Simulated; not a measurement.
# Ni4Ta2YTe, a composed functional +U: a self-consistent calculation at fixed positions

Program: an electronic-structure code (development build), plane waves with its own PAW datasets. The cell is a stack of two films. It was generated, and needn't be a real material.

## Input

Lengths are in Å, energies in eV and positions fractional. Keys for the starting density, mixing and convergence are left out.

```yaml
crystal:
  lattice:
    - [3.712625, 0.06755, 0.053761]
    - [1.783878, -3.838232, -0.098857]
    - [0.142351, 0.310482, 9.613932]
  atoms:
    - { symbol: Ni, position: [0.398027, 0.991698, 0.234443] }
    - { symbol: Ni, position: [0.25166, 0.252863, 0.491479] }
    - { symbol: Ni, position: [0.794361, 0.181566, 0.048608] }
    - { symbol: Ni, position: [0.671857, 0.41857, 0.334283] }
    - { symbol: Ta, position: [0.115018, 0.579227, 0.131728] }
    - { symbol: Ta, position: [0.981552, 0.841422, 0.421498] }
    - { symbol: "Y", position: [0.328614, 0.066567, 0.882823] }
    - { symbol: Te, position: [0.614553, 0.329295, 0.692433] }
kpoints:
  mp_grid: { grid: [5, 5, 2], shift: [0.5, 0.0, 0.0] }
magnetization:
  spin_polarized: false
scf:
  occupations: { method: fermi_dirac }
  lower_state_search: "off"
hamiltonian:
  pseudopotentials: { kind: paw }
  xc: { exchange: r2scan, correlation: pbesol }
  hubbard:
    projectors: all-electron-ortho-atomic
    sites: [{ species: Ni, l: d, u_eff: 6.6 }]
basis:
  ecutwfc: 500
```

## Result

- Free energy: -54170.3272 eV per cell, -6771.2909 eV per atom (its zero depends on the PAW datasets)
- Energy extrapolated to zero smearing: -54170.2252 eV per cell
- Valence electrons: 125
- k-points at the start of the run: 26
- Spin: not polarised

Electrons near each atom are the smooth valence density's integral over a sphere (radii in Å: Ni 1.38, Ta 1.40, Y 1.40, Te 1.40). The spheres may overlap, only waves up to 11 Å⁻¹ are summed, and the values aren't ionic charges.

| Atom | Electrons |
|---|---|
| Ni 1 | 18.12 |
| Ni 2 | 18.18 |
| Ni 3 | 18.21 |
| Ni 4 | 18.16 |
| Ta 5 | 11.21 |
| Ta 6 | 11.26 |
| Y 7 | 9.14 |
| Te 8 | 14.36 |

Eigenvalues of the Hubbard occupation matrices (for one spin):

- Ni 1 3d: 0.89 0.90 0.90 0.91 0.92
- Ni 2 3d: 0.86 0.90 0.91 0.94 0.95
- Ni 3 3d: 0.87 0.88 0.92 0.93 0.93
- Ni 4 3d: 0.88 0.89 0.90 0.91 0.94

Long-wave Fourier components of the smooth valence density, as its integral over the cell times exp(-iG·r), in electrons:

| h k l | d, Å | Re | Im |
|---|---|---|---|
| 0 0 1 | 9.596 | -8.19 | -32.5 |
| 0 0 2 | 4.798 | 1.23 | 1.29 |
| 0 1 0 | 3.864 | 5.91 | -37.4 |
| 0 1 -1 | 3.667 | 5.50 | 7.17 |
| 0 1 1 | 3.508 | 17.9 | 0.50 |
| 1 0 0 | 3.392 | -12.4 | 1.13 |
| 1 1 0 | 3.299 | 6.59 | -1.08 |
| 1 0 1 | 3.253 | 4.05 | 9.95 |
| 0 0 3 | 3.199 | 4.29 | -11.6 |
| 1 0 -1 | 3.146 | 4.42 | 10.2 |
| 1 1 -1 | 3.123 | 17.6 | -3.19 |
| 1 1 1 | 3.117 | 1.44 | 2.94 |
| 0 1 -2 | 3.108 | 7.85 | -13.1 |
| 0 1 2 | 2.920 | -1.38 | -13.0 |

This state isn't known to be the ground state.
